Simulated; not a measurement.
# URh3, r2SCAN: a self-consistent calculation at fixed positions

Program: an electronic-structure code (development build), plane waves with its own PAW datasets. The cell matches entry 1539432 of the Crystallography Open Database, at 1.008 times its volume per atom.

## Input

Lengths are in Å, energies in eV and positions fractional. Keys for the starting density, mixing and convergence are left out.

```yaml
crystal:
  lattice:
    - [3.99000157, 0.0, 0.0]
    - [0.0, 3.99000157, 0.0]
    - [0.0, 0.0, 3.99000157]
  atoms:
    - { symbol: U, position: [0.0, 0.0, 0.0] }
    - { symbol: Rh, position: [0.0, 0.5, 0.5] }
    - { symbol: Rh, position: [0.5, 0.0, 0.5] }
    - { symbol: Rh, position: [0.5, 0.5, 0.0] }
kpoints:
  mp_grid: { grid: [5, 5, 5], shift: [0.5, 0.5, 0.5] }
magnetization:
  spin_polarized: true
scf:
  occupations: { method: fermi_dirac }
hamiltonian:
  pseudopotentials: { kind: paw }
  xc: r2scan
basis:
  ecutwfc: 500
```

## Result

- Free energy: -33347.7260 eV per cell, -8336.9315 eV per atom (its zero depends on the PAW datasets)
- Energy extrapolated to zero smearing: -33347.6501 eV per cell
- Valence electrons: 65
- k-points at the start of the run: 10
- Spin: collinear
- Total spin moment of the cell: about 0.2 μB

Electrons near each atom are the smooth valence density's integral over a sphere (radii in Å: U 1.40, Rh 1.40). The spheres may overlap, only waves up to 11 Å⁻¹ are summed, and the values aren't ionic charges. The spin moments are the program's own, from other spheres that don't overlap.

| Atom | Electrons | Spin moment, μB |
|---|---|---|
| U 1 | 11.13 | 0.71 |
| Rh 2 | 16.49 | -0.22 |
| Rh 3 | 16.49 | -0.22 |
| Rh 4 | 16.49 | -0.22 |

Long-wave Fourier components of the smooth valence density, as the integral over the cell of the density times exp(-iG·r), in electrons:

| h k l | d, Å | Re | Im |
|---|---|---|---|
| 0 0 1 | 3.990 | -5.01 | 0.00 |
| 0 1 0 | 3.990 | -5.01 | 0.00 |
| 1 0 0 | 3.990 | -5.01 | 0.00 |
| 0 1 1 | 2.821 | -5.36 | 0.00 |
| 0 1 -1 | 2.821 | -5.36 | 0.00 |
| 1 0 1 | 2.821 | -5.36 | 0.00 |
| 1 0 -1 | 2.821 | -5.36 | 0.00 |
| 1 1 0 | 2.821 | -5.36 | 0.00 |
| 1 -1 0 | 2.821 | -5.36 | 0.00 |
| 1 1 1 | 2.304 | 27.3 | 0.00 |
| 1 1 -1 | 2.304 | 27.3 | 0.00 |
| 1 -1 1 | 2.304 | 27.3 | 0.00 |
| 1 -1 -1 | 2.304 | 27.3 | 0.00 |
| 0 0 2 | 1.995 | 21.7 | 0.00 |

This state isn't known to be the ground state. An open f shell has many self-consistent states, and a run often ends in a higher one.
